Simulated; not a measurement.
# Ge2Cl6Rb2, PBE: a self-consistent calculation at fixed positions

Program: an electronic-structure code (development build), plane waves with its own PAW datasets. The cell matches entry 7221358 of the Crystallography Open Database, at 0.988 times its volume per atom.

## Input

Lengths are in Å, energies in eV and positions fractional. Keys for the starting density, mixing and convergence are left out.

```yaml
crystal:
  lattice:
    - [7.956609, 0.0, 0.0]
    - [0.0, 6.913723, 0.0]
    - [-1.625338, 0.0, 5.543858]
  atoms:
    - { symbol: Ge, position: [0.1205, 0.25, 0.0738] }
    - { symbol: Ge, position: [0.8795, 0.75, 0.9262] }
    - { symbol: Cl, position: [0.1256, 0.25, 0.6761] }
    - { symbol: Cl, position: [0.8744, 0.75, 0.3239] }
    - { symbol: Cl, position: [0.3233, 0.0062, 0.1878] }
    - { symbol: Cl, position: [0.6767, 0.5062, 0.8122] }
    - { symbol: Cl, position: [0.6767, 0.9938, 0.8122] }
    - { symbol: Cl, position: [0.3233, 0.4938, 0.1878] }
    - { symbol: Rb, position: [0.7057, 0.25, 0.3257] }
    - { symbol: Rb, position: [0.2943, 0.75, 0.6743] }
kpoints:
  mp_grid: { grid: [3, 3, 3], shift: [0.0, 0.0, 0.0] }
magnetization:
  spin_polarized: false
scf:
  occupations: { method: fermi_dirac }
  lower_state_search: "off"
hamiltonian:
  pseudopotentials: { kind: paw }
  xc: pbe
basis:
  ecutwfc: 420
```

## Result

- Free energy: -21614.8907 eV per cell, -2161.4891 eV per atom (its zero depends on the PAW datasets)
- Energy extrapolated to zero smearing: -21614.8907 eV per cell
- Valence electrons: 88
- k-points at the start of the run: 10
- Spin: not polarised

Electrons near each atom are the smooth valence density's integral over a sphere (radii in Å: Ge 1.40, Cl 1.28, Rb 1.40). The spheres may overlap, only waves up to 11 Å⁻¹ are summed, and the values aren't ionic charges.

| Atom | Electrons |
|---|---|
| Ge 1 | 12.82 |
| Ge 2 | 12.82 |
| Cl 3 | 6.23 |
| Cl 4 | 6.23 |
| Cl 5 | 6.24 |
| Cl 6 | 6.24 |
| Cl 7 | 6.24 |
| Cl 8 | 6.24 |
| Rb 9 | 7.44 |
| Rb 10 | 7.44 |

Long-wave Fourier components of the smooth valence density, as its integral over the cell times exp(-iG·r), in electrons:

| h k l | d, Å | Re | Im |
|---|---|---|---|
| 1 0 0 | 7.635 | 12.2 | 0.00 |
| 0 0 1 | 5.544 | 19.1 | 0.00 |
| 1 0 -1 | 5.242 | 17.3 | 0.00 |
| 1 1 0 | 5.125 | -12.3 | 0.00 |
| 1 -1 0 | 5.125 | 12.3 | 0.00 |
| 0 1 1 | 4.325 | -12.2 | 0.00 |
| 0 1 -1 | 4.325 | 12.2 | 0.00 |
| 1 1 -1 | 4.177 | -17.9 | 0.00 |
| 1 -1 -1 | 4.177 | 17.9 | 0.00 |
| 1 0 1 | 3.985 | 2.41 | 0.00 |
| 2 0 0 | 3.818 | -19.0 | 0.00 |
| 2 0 -1 | 3.662 | -5.58 | 0.00 |
| 0 2 0 | 3.457 | -22.0 | 0.00 |
| 1 1 1 | 3.452 | -13.1 | 0.00 |

This state isn't known to be the ground state.
